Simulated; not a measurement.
# Ni8Pb4O4, PBE: a self-consistent calculation at fixed positions

Program: an electronic-structure code (development build), plane waves with its own PAW datasets. The cell is a known structure type with other elements put in, at an estimated volume. It was generated, and needn't be a real material.

## Input

Lengths are in Å, energies in eV and positions fractional. Keys for the starting density, mixing and convergence are left out.

```yaml
crystal:
  lattice:
    - [0.0, 5.92437664, 0.0]
    - [7.4693312, -2.96218883, 0.0]
    - [1.1444547, 0.0, -5.57040759]
  atoms:
    - { symbol: Ni, position: [0.76004, 0.85326, 0.77805], spin: -2.0 }
    - { symbol: Ni, position: [0.90678, 0.14674, 0.72195], spin: -2.0 }
    - { symbol: Ni, position: [0.23996, 0.14674, 0.22195], spin: 2.0 }
    - { symbol: Ni, position: [0.09322, 0.85326, 0.27805], spin: 2.0 }
    - { symbol: Ni, position: [0.34078, 0.4898, 0.78933], spin: -2.0 }
    - { symbol: Ni, position: [0.85098, 0.5102, 0.71067], spin: 2.0 }
    - { symbol: Ni, position: [0.65922, 0.5102, 0.21067], spin: 2.0 }
    - { symbol: Ni, position: [0.14902, 0.4898, 0.28933], spin: -2.0 }
    - { symbol: Pb, position: [0.4464, 0.22788, 0.67677] }
    - { symbol: Pb, position: [0.21852, 0.77212, 0.82323] }
    - { symbol: Pb, position: [0.5536, 0.77212, 0.32323] }
    - { symbol: Pb, position: [0.78148, 0.22788, 0.17677] }
    - { symbol: O, position: [0.6605, 0.6056, 0.8411] }
    - { symbol: O, position: [0.0549, 0.3944, 0.6589] }
    - { symbol: O, position: [0.3395, 0.3944, 0.1589] }
    - { symbol: O, position: [0.9451, 0.6056, 0.3411] }
kpoints:
  mp_grid: { grid: [4, 3, 3], shift: [0.0, 0.0, 0.0] }
magnetization:
  spin_polarized: true
scf:
  occupations: { method: gaussian, width: 0.0122 }
hamiltonian:
  pseudopotentials: { kind: paw }
  xc: pbe
basis:
  ecutwfc: 420
```

## Result

- Free energy: -96603.3250 eV per cell, -6037.7078 eV per atom (its zero depends on the PAW datasets)
- Energy extrapolated to zero smearing: -96603.3246 eV per cell
- Valence electrons: 224
- k-points at the start of the run: 19
- Spin: collinear

Electrons near each atom are the smooth valence density's integral over a sphere (radii in Å: Ni 1.38, Pb 1.40, O 0.95). The spheres may overlap, only waves up to 11 Å⁻¹ are summed, and the values aren't ionic charges. The spin moments are the program's own, from other spheres that don't overlap.

| Atom | Electrons | Spin moment, μB |
|---|---|---|
| Ni 1 | 17.85 | 0.22 |
| Ni 2 | 17.85 | 0.22 |
| Ni 3 | 17.85 | 0.22 |
| Ni 4 | 17.85 | 0.22 |
| Ni 5 | 18.39 | 0.02 |
| Ni 6 | 18.39 | 0.00 |
| Ni 7 | 18.39 | 0.02 |
| Ni 8 | 18.39 | 0.00 |
| Pb 9 | 12.04 | 0.00 |
| Pb 10 | 12.04 | 0.00 |
| Pb 11 | 12.04 | 0.00 |
| Pb 12 | 12.04 | 0.00 |
| O 13 | 5.77 | 0.01 |
| O 14 | 5.77 | 0.01 |
| O 15 | 5.77 | 0.01 |
| O 16 | 5.77 | 0.01 |

Long-wave Fourier components of the smooth valence density, as its integral over the cell times exp(-iG·r), in electrons:

| h k l | d, Å | Re | Im |
|---|---|---|---|
| 0 1 0 | 7.316 | -37.7 | 0.00 |
| 1 -1 0 | 5.491 | 18.7 | 0.00 |
| 1 0 0 | 5.491 | 18.7 | 0.00 |
| 1 -1 -1 | 4.067 | 38.2 | 0.00 |
| 1 0 1 | 4.067 | -38.2 | 0.00 |
| 1 -1 1 | 3.771 | -16.5 | 0.00 |
| 1 0 -1 | 3.771 | 16.5 | 0.00 |
| 1 -2 0 | 3.766 | 0.48 | 0.00 |
| 1 1 0 | 3.766 | 0.48 | 0.00 |
| 0 2 0 | 3.658 | 13.2 | 0.00 |
| 1 -2 -1 | 3.372 | 1.71 | 0.00 |
| 1 1 1 | 3.372 | -1.71 | 0.00 |
| 2 -1 0 | 2.962 | -26.4 | 0.00 |
| 1 -2 1 | 2.917 | -27.0 | 0.00 |

This state isn't known to be the ground state.
